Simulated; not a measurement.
# Cl2, BLYP: a self-consistent calculation at fixed positions

Program: an electronic-structure code (development build), plane waves with its own PAW datasets. The system is an isolated atom, molecule or cluster in a periodic box.

## Input

Lengths are in Å, energies in eV and positions fractional. Keys for the starting density, mixing and convergence are left out.

```yaml
crystal:
  lattice:
    - [11.372021, 0.0, 0.0]
    - [0.0, 10.78244, 0.0]
    - [0.0, 0.0, 10.478978]
  atoms:
    - { symbol: Cl, position: [0.601411, 0.372797, 0.207998] }
    - { symbol: Cl, position: [0.522129, 0.216917, 0.198064] }
kpoints:
  mp_grid: { grid: [1, 1, 1], shift: [0.0, 0.0, 0.0] }
magnetization:
  spin_polarized: false
scf:
  occupations: { method: fermi_dirac }
  lower_state_search: "off"
hamiltonian:
  pseudopotentials: { kind: paw }
  xc: blyp
basis:
  ecutwfc: 420
```

## Result

- Free energy: -2168.9817 eV per cell, -1084.4909 eV per atom (its zero depends on the PAW datasets)
- Energy extrapolated to zero smearing: -2168.9817 eV per cell
- Valence electrons: 14
- k-points at the start of the run: 1
- Spin: not polarised

Electrons near each atom are the smooth valence density's integral over a sphere (radii in Å: Cl 1.28). The spheres may overlap, only waves up to 11 Å⁻¹ are summed, and the values aren't ionic charges.

| Atom | Electrons |
|---|---|
| Cl 1 | 6.32 |
| Cl 2 | 6.32 |

Long-wave Fourier components of the smooth valence density, as its integral over the cell times exp(-iG·r), in electrons:

| h k l | d, Å | Re | Im |
|---|---|---|---|
| 1 0 0 | 11.372 | -11.9 | 4.87 |
| 0 1 0 | 10.782 | -3.25 | -11.2 |
| 0 0 1 | 10.479 | 3.82 | -12.6 |
| 1 1 0 | 7.824 | 5.80 | 7.32 |
| 1 -1 0 | 7.824 | -1.29 | -12.1 |
| 1 0 1 | 7.706 | 1.11 | 11.9 |
| 1 0 -1 | 7.706 | -7.69 | -9.44 |
| 0 1 1 | 7.515 | -10.8 | -0.14 |
| 0 1 -1 | 7.515 | 9.35 | -6.09 |
| 1 1 1 | 6.269 | 7.94 | -3.12 |
| 1 1 -1 | 6.269 | -5.14 | 7.42 |
| 1 -1 1 | 6.269 | -11.3 | -2.16 |
| 1 -1 -1 | 6.269 | 10.4 | -4.43 |
| 2 0 0 | 5.686 | 7.13 | -7.01 |

This state isn't known to be the ground state.
